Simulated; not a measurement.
# Ni4H4Sn4Ce4, PBE: a self-consistent calculation at fixed positions

Program: an electronic-structure code (development build), plane waves with its own PAW datasets. The cell is strained, with displaced atoms. It was generated, and needn't be a real material.

## Input

Lengths are in Å, energies in eV and positions fractional. Keys for the starting density, mixing and convergence are left out.

```yaml
crystal:
  lattice:
    - [7.304248, 0.223549, 0.32019]
    - [0.260859, 8.522804, 0.127282]
    - [0.194556, 0.066278, 4.329514]
  atoms:
    - { symbol: Ni, position: [0.799329, 0.8989, 0.252012] }
    - { symbol: Ni, position: [0.205051, 0.096147, 0.747238] }
    - { symbol: Ni, position: [0.718272, 0.406383, 0.725291] }
    - { symbol: Ni, position: [0.293918, 0.603289, 0.233343] }
    - { symbol: H, position: [0.434237, 0.081888, 0.766398] }
    - { symbol: H, position: [0.577509, 0.92116, 0.249699] }
    - { symbol: H, position: [0.070571, 0.565485, 0.274504] }
    - { symbol: H, position: [0.943962, 0.424894, 0.756923] }
    - { symbol: Sn, position: [0.672507, 0.577683, 0.261682] }
    - { symbol: Sn, position: [0.326046, 0.422312, 0.772276] }
    - { symbol: Sn, position: [0.832861, 0.07187, 0.769266] }
    - { symbol: Sn, position: [0.183699, 0.924776, 0.24048] }
    - { symbol: Ce, position: [0.013961, 0.31313, 0.207358] }
    - { symbol: Ce, position: [0.995524, 0.6983, 0.714211] }
    - { symbol: Ce, position: [0.483898, 0.805813, 0.72009] }
    - { symbol: Ce, position: [0.510047, 0.194398, 0.195045] }
kpoints:
  mp_grid: { grid: [3, 2, 4], shift: [0.5, 0.5, 0.5] }
magnetization:
  spin_polarized: false
scf:
  occupations: { method: fermi_dirac, width: 0.0133 }
  lower_state_search: "off"
hamiltonian:
  pseudopotentials: { kind: paw }
  xc: pbe
basis:
  ecutwfc: 420
```

## Result

- Free energy: -73829.0175 eV per cell, -4614.3136 eV per atom (its zero depends on the PAW datasets)
- Energy extrapolated to zero smearing: -73829.0119 eV per cell
- Valence electrons: 180
- k-points at the start of the run: 12
- Spin: not polarised

Electrons near each atom are the smooth valence density's integral over a sphere (radii in Å: Ni 1.38, H 0.66, Sn 1.40, Ce 1.40). The spheres may overlap, only waves up to 11 Å⁻¹ are summed, and the values aren't ionic charges.

| Atom | Electrons |
|---|---|
| Ni 1 | 17.74 |
| Ni 2 | 17.71 |
| Ni 3 | 17.68 |
| Ni 4 | 17.71 |
| H 5 | 0.68 |
| H 6 | 0.69 |
| H 7 | 0.69 |
| H 8 | 0.68 |
| Sn 9 | 12.41 |
| Sn 10 | 12.42 |
| Sn 11 | 12.39 |
| Sn 12 | 12.42 |
| Ce 13 | 9.37 |
| Ce 14 | 9.35 |
| Ce 15 | 9.38 |
| Ce 16 | 9.38 |

Long-wave Fourier components of the smooth valence density, as its integral over the cell times exp(-iG·r), in electrons:

| h k l | d, Å | Re | Im |
|---|---|---|---|
| 0 1 0 | 8.508 | 0.02 | 1.73 |
| 1 0 0 | 7.273 | 1.68 | -1.46 |
| 1 1 0 | 5.697 | 18.2 | -2.03 |
| 1 -1 0 | 5.374 | 17.8 | -0.60 |
| 0 0 1 | 4.316 | 2.76 | 0.15 |
| 0 2 0 | 4.254 | 24.7 | 0.82 |
| 0 1 1 | 3.890 | 32.5 | -4.96 |
| 1 0 1 | 3.862 | -0.40 | -3.44 |
| 0 1 -1 | 3.809 | -29.3 | -5.69 |
| 1 2 0 | 3.771 | -25.1 | 3.19 |
| 2 0 0 | 3.636 | -46.9 | 3.30 |
| 1 1 1 | 3.592 | 19.2 | 4.96 |
| 1 -2 0 | 3.581 | 27.5 | -0.63 |
| 1 0 -1 | 3.577 | -0.47 | -6.41 |

This state isn't known to be the ground state.
